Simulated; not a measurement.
# Sn4O8, revPBE: a self-consistent calculation at fixed positions

Program: an electronic-structure code (development build), plane waves with its own PAW datasets. The cell is a known structure type with other elements put in, at an estimated volume, with no exact symmetry. It was generated, and needn't be a real material.

## Input

Lengths are in Å, energies in eV and positions fractional. Keys for the starting density, mixing and convergence are left out.

```yaml
crystal:
  lattice:
    - [4.85531063, 0.06968356, 0.1470858]
    - [0.06968356, 4.8312591, 0.1896852]
    - [0.19784202, 0.25514111, 6.61461593]
  atoms:
    - { symbol: Sn, position: [0.00077, 0.016757, 0.999097] }
    - { symbol: Sn, position: [0.010725, 0.988401, 0.50855] }
    - { symbol: Sn, position: [0.516484, 0.51445, 0.269184] }
    - { symbol: Sn, position: [0.505296, 0.50704, 0.745711] }
    - { symbol: O, position: [0.306507, 0.318662, 0.974623] }
    - { symbol: O, position: [0.315437, 0.29739, 0.494213] }
    - { symbol: O, position: [0.234242, 0.808655, 0.256334] }
    - { symbol: O, position: [0.201275, 0.817606, 0.760917] }
    - { symbol: O, position: [0.738701, 0.701997, 0.990135] }
    - { symbol: O, position: [0.697019, 0.690512, 0.482225] }
    - { symbol: O, position: [0.825962, 0.200948, 0.249765] }
    - { symbol: O, position: [0.802958, 0.184558, 0.73612] }
kpoints:
  mp_grid: { grid: [4, 4, 3], shift: [0.5, 0.0, 0.5] }
magnetization:
  spin_polarized: false
scf:
  occupations: { method: methfessel_paxton, width: 0.1247 }
  lower_state_search: "off"
hamiltonian:
  pseudopotentials: { kind: paw }
  xc: revpbe
basis:
  ecutwfc: 420
```

## Result

- Free energy: -28668.6580 eV per cell, -2389.0548 eV per atom (its zero depends on the PAW datasets)
- Energy extrapolated to zero smearing: -28668.6580 eV per cell
- Valence electrons: 104
- k-points at the start of the run: 24
- Spin: not polarised

Electrons near each atom are the smooth valence density's integral over a sphere (radii in Å: Sn 1.40, O 0.95). The spheres may overlap, only waves up to 11 Å⁻¹ are summed, and the values aren't ionic charges.

| Atom | Electrons |
|---|---|
| Sn 1 | 12.48 |
| Sn 2 | 12.44 |
| Sn 3 | 12.72 |
| Sn 4 | 12.55 |
| O 5 | 5.72 |
| O 6 | 5.73 |
| O 7 | 5.73 |
| O 8 | 5.75 |
| O 9 | 5.67 |
| O 10 | 5.77 |
| O 11 | 5.71 |
| O 12 | 5.74 |

Long-wave Fourier components of the smooth valence density, as its integral over the cell times exp(-iG·r), in electrons:

| h k l | d, Å | Re | Im |
|---|---|---|---|
| 0 0 1 | 6.591 | -2.08 | 1.17 |
| 1 0 0 | 4.848 | 0.24 | 0.49 |
| 0 1 0 | 4.819 | 0.51 | 1.03 |
| 0 1 1 | 4.040 | 2.19 | 0.25 |
| 1 0 1 | 4.019 | 4.08 | 0.96 |
| 1 0 -1 | 3.800 | 1.95 | -0.59 |
| 0 1 -1 | 3.756 | -0.14 | -1.84 |
| 1 1 0 | 3.462 | 39.0 | -3.93 |
| 1 -1 0 | 3.375 | 39.0 | -0.54 |
| 0 0 2 | 3.296 | -0.08 | 4.48 |
| 1 1 1 | 3.195 | -5.57 | 1.39 |
| 1 -1 -1 | 3.020 | -2.03 | 0.15 |
| 1 -1 1 | 2.989 | -0.09 | 2.98 |
| 1 1 -1 | 2.950 | 1.29 | 0.22 |

This state isn't known to be the ground state.
